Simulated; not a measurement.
# BiCdCs2Br6, PBE: a self-consistent calculation at fixed positions

Program: an electronic-structure code (development build), plane waves with its own PAW datasets. The cell is a slab in vacuum. It was generated, and needn't be a real material.

## Input

Lengths are in Å, energies in eV and positions fractional. Keys for the starting density, mixing and convergence are left out.

```yaml
crystal:
  lattice:
    - [7.940368, 0.0, 0.0]
    - [-0.236105, 7.969323, 0.0]
    - [0.0, 0.0, 13.285937]
  atoms:
    - { symbol: Bi, position: [0.637002, 0.347953, 0.323183] }
    - { symbol: Cd, position: [0.150881, 0.86881, 0.337735] }
    - { symbol: Cs, position: [0.13137, 0.372815, 0.130213] }
    - { symbol: Cs, position: [0.628975, 0.876191, 0.100215] }
    - { symbol: Br, position: [0.895648, 0.614335, 0.32337] }
    - { symbol: Br, position: [0.653104, 0.388209, 0.104244] }
    - { symbol: Br, position: [0.38273, 0.142189, 0.338785] }
    - { symbol: Br, position: [0.14365, 0.878432, 0.103036] }
    - { symbol: Br, position: [0.395401, 0.637394, 0.337447] }
    - { symbol: Br, position: [0.896434, 0.115088, 0.353625] }
kpoints:
  mp_grid: { grid: [3, 3, 1], shift: [0.0, 0.0, 0.0] }
magnetization:
  spin_polarized: false
scf:
  occupations: { method: fermi_dirac }
  lower_state_search: "off"
hamiltonian:
  pseudopotentials: { kind: paw }
  xc: pbe
basis:
  ecutwfc: 420
```

## Result

- Free energy: -48701.7315 eV per cell, -4870.1732 eV per atom (its zero depends on the PAW datasets)
- Energy extrapolated to zero smearing: -48701.6889 eV per cell
- Valence electrons: 95
- k-points at the start of the run: 5
- Spin: not polarised

Electrons near each atom are the smooth valence density's integral over a sphere (radii in Å: Bi 1.40, Cd 1.40, Cs 1.40, Br 1.40). The spheres may overlap, only waves up to 11 Å⁻¹ are summed, and the values aren't ionic charges.

| Atom | Electrons |
|---|---|
| Bi 1 | 12.65 |
| Cd 2 | 18.56 |
| Cs 3 | 6.67 |
| Cs 4 | 6.66 |
| Br 5 | 6.06 |
| Br 6 | 6.02 |
| Br 7 | 6.13 |
| Br 8 | 6.03 |
| Br 9 | 6.04 |
| Br 10 | 6.03 |

Long-wave Fourier components of the smooth valence density, as its integral over the cell times exp(-iG·r), in electrons:

| h k l | d, Å | Re | Im |
|---|---|---|---|
| 0 0 1 | 13.286 | -7.68 | -71.5 |
| 0 1 0 | 7.969 | 4.66 | 3.05 |
| 1 0 0 | 7.937 | 2.96 | -5.44 |
| 0 1 1 | 6.834 | -1.42 | -3.33 |
| 0 1 -1 | 6.834 | -5.07 | 1.62 |
| 1 0 1 | 6.814 | -7.28 | 1.60 |
| 1 0 -1 | 6.814 | 2.50 | 6.90 |
| 0 0 2 | 6.643 | -21.5 | 22.2 |
| 1 -1 0 | 5.709 | -6.42 | -27.4 |
| 1 1 0 | 5.542 | 27.5 | -3.20 |
| 1 -1 1 | 5.245 | -21.4 | 18.4 |
| 1 -1 -1 | 5.245 | 25.4 | 7.63 |
| 1 1 1 | 5.115 | -17.0 | -23.2 |
| 1 1 -1 | 5.115 | -12.8 | 22.0 |

This state isn't known to be the ground state.
